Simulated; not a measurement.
# Ge2W, HSE06: a self-consistent calculation at fixed positions

Program: an electronic-structure code (development build), plane waves with its own PAW datasets. The cell is a known structure type with other elements put in, at an estimated volume. It was generated, and needn't be a real material.

## Input

Lengths are in Å, energies in eV and positions fractional. Keys for the starting density, mixing and convergence are left out.

```yaml
crystal:
  lattice:
    - [0.0, 3.350327, 0.0]
    - [3.350327, 0.0, 0.0]
    - [1.675164, 1.675164, -4.081263]
  atoms:
    - { symbol: Ge, position: [0.3347, 0.3347, 0.3306] }
    - { symbol: Ge, position: [0.6653, 0.6653, 0.6694] }
    - { symbol: W, position: [0.0, 0.0, 0.0] }
kpoints:
  mp_grid: { grid: [4, 4, 3], shift: [0, 0, 0] }
magnetization:
  spin_polarized: false
scf:
  occupations: { method: methfessel_paxton, width: 0.0126 }
hamiltonian:
  pseudopotentials: { kind: paw }
  xc: hse06
basis:
  ecutwfc: 420
```

## Result

The hybrid ran on the mesh above. Its free energy and density were then corrected to a 6×6×5 mesh, by adding the change that a PBE run showed between the two meshes.

- Free energy: -18977.2570 eV per cell, -6325.7523 eV per atom (its zero depends on the PAW datasets)
- Valence electrons: 42
- k-points at the start of the run: 17
- Spin: not polarised

Electrons near each atom are the smooth valence density's integral over a sphere (radii in Å: Ge 1.40, W 1.40). The spheres may overlap, only waves up to 11 Å⁻¹ are summed, and the values aren't ionic charges.

| Atom | Electrons |
|---|---|
| Ge 1 | 13.30 |
| Ge 2 | 13.30 |
| W 3 | 12.57 |

Long-wave Fourier components of the smooth valence density, as its integral over the cell times exp(-iG·r), in electrons:

| h k l | d, Å | Re | Im |
|---|---|---|---|
| 0 0 1 | 4.081 | -1.15 | 0.00 |
| 0 1 0 | 3.099 | -2.37 | 0.00 |
| 0 1 1 | 3.099 | -2.37 | 0.00 |
| 1 0 0 | 3.099 | -2.37 | 0.00 |
| 1 0 1 | 3.099 | -2.37 | 0.00 |
| 1 -1 0 | 2.369 | 21.8 | 0.00 |
| 1 1 1 | 2.369 | 21.8 | 0.00 |
| 0 1 2 | 2.112 | 19.4 | 0.00 |
| 0 1 -1 | 2.112 | 19.4 | 0.00 |
| 1 0 2 | 2.112 | 19.4 | 0.00 |
| 1 0 -1 | 2.112 | 19.4 | 0.00 |
| 1 1 0 | 2.049 | -3.19 | 0.00 |
| 1 1 2 | 2.049 | -3.18 | 0.00 |
| 1 -1 1 | 2.049 | -3.19 | 0.00 |

This state isn't known to be the ground state.
